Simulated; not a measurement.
# Tb2Ag2O5Ti2, PBE: a self-consistent calculation at fixed positions

Program: an electronic-structure code (development build), plane waves with its own PAW datasets. The cell is a known structure type with other elements put in, then strained and with its atoms displaced. It was generated, and needn't be a real material.

## Input

Lengths are in Å, energies in eV and positions fractional. Keys for the starting density, mixing and convergence are left out.

```yaml
crystal:
  lattice:
    - [-0.035519, 3.891222, 0.025422]
    - [3.647672, -0.035519, -0.097397]
    - [2.100135, 1.851097, -11.756079]
  atoms:
    - { symbol: Tb, position: [0.182177, 0.177217, 0.662919] }
    - { symbol: Tb, position: [0.833954, 0.841311, 0.330606] }
    - { symbol: Ag, position: [0.696421, 0.714174, 0.595371] }
    - { symbol: Ag, position: [0.302266, 0.278193, 0.405034] }
    - { symbol: O, position: [0.078443, 0.574119, 0.805189] }
    - { symbol: O, position: [0.604698, 0.09716, 0.800764] }
    - { symbol: O, position: [0.906577, 0.423581, 0.193969] }
    - { symbol: O, position: [0.407914, 0.874089, 0.193856] }
    - { symbol: Ti, position: [0.573657, 0.595575, 0.840151] }
    - { symbol: Ti, position: [0.404958, 0.438053, 0.156446] }
    - { symbol: O, position: [0.491705, 0.476952, 0.994274] }
kpoints:
  mp_grid: { grid: [5, 5, 2], shift: [0.0, 0.0, 0.5] }
magnetization:
  spin_polarized: false
scf:
  occupations: { method: gaussian, width: 0.0175 }
  lower_state_search: "off"
hamiltonian:
  pseudopotentials: { kind: paw }
  xc: pbe
basis:
  ecutwfc: 420
```

## Result

- Free energy: -42904.3531 eV per cell, -3900.3957 eV per atom (its zero depends on the PAW datasets)
- Energy extrapolated to zero smearing: -42904.3517 eV per cell
- Valence electrons: 130
- k-points at the start of the run: 25
- Spin: not polarised

Electrons near each atom are the smooth valence density's integral over a sphere (radii in Å: Tb 1.40, Ag 1.40, O 0.95, Ti 1.40). The spheres may overlap, only waves up to 11 Å⁻¹ are summed, and the values aren't ionic charges.

| Atom | Electrons |
|---|---|
| Tb 1 | 17.03 |
| Tb 2 | 17.03 |
| Ag 3 | 18.28 |
| Ag 4 | 18.26 |
| O 5 | 5.70 |
| O 6 | 5.78 |
| O 7 | 5.71 |
| O 8 | 5.80 |
| Ti 9 | 12.22 |
| Ti 10 | 12.10 |
| O 11 | 5.69 |

Long-wave Fourier components of the smooth valence density, as its integral over the cell times exp(-iG·r), in electrons:

| h k l | d, Å | Re | Im |
|---|---|---|---|
| 0 0 1 | 11.707 | -22.4 | 0.10 |
| 0 0 2 | 5.854 | -23.5 | -0.75 |
| 0 0 3 | 3.902 | 4.96 | 1.19 |
| 1 0 0 | 3.845 | -16.2 | -1.19 |
| 1 0 1 | 3.830 | -13.5 | -1.51 |
| 0 1 1 | 3.629 | -15.6 | 0.56 |
| 0 1 0 | 3.572 | -13.0 | 0.52 |
| 1 0 -1 | 3.499 | -8.14 | 1.62 |
| 1 0 2 | 3.465 | -11.7 | -0.64 |
| 0 1 2 | 3.369 | -6.41 | -0.20 |
| 0 1 -1 | 3.238 | -13.5 | 1.78 |
| 1 0 -2 | 3.011 | -5.33 | -1.73 |
| 1 0 3 | 2.974 | -7.58 | 0.08 |
| 0 1 3 | 2.950 | -6.28 | -3.58 |

This state isn't known to be the ground state.
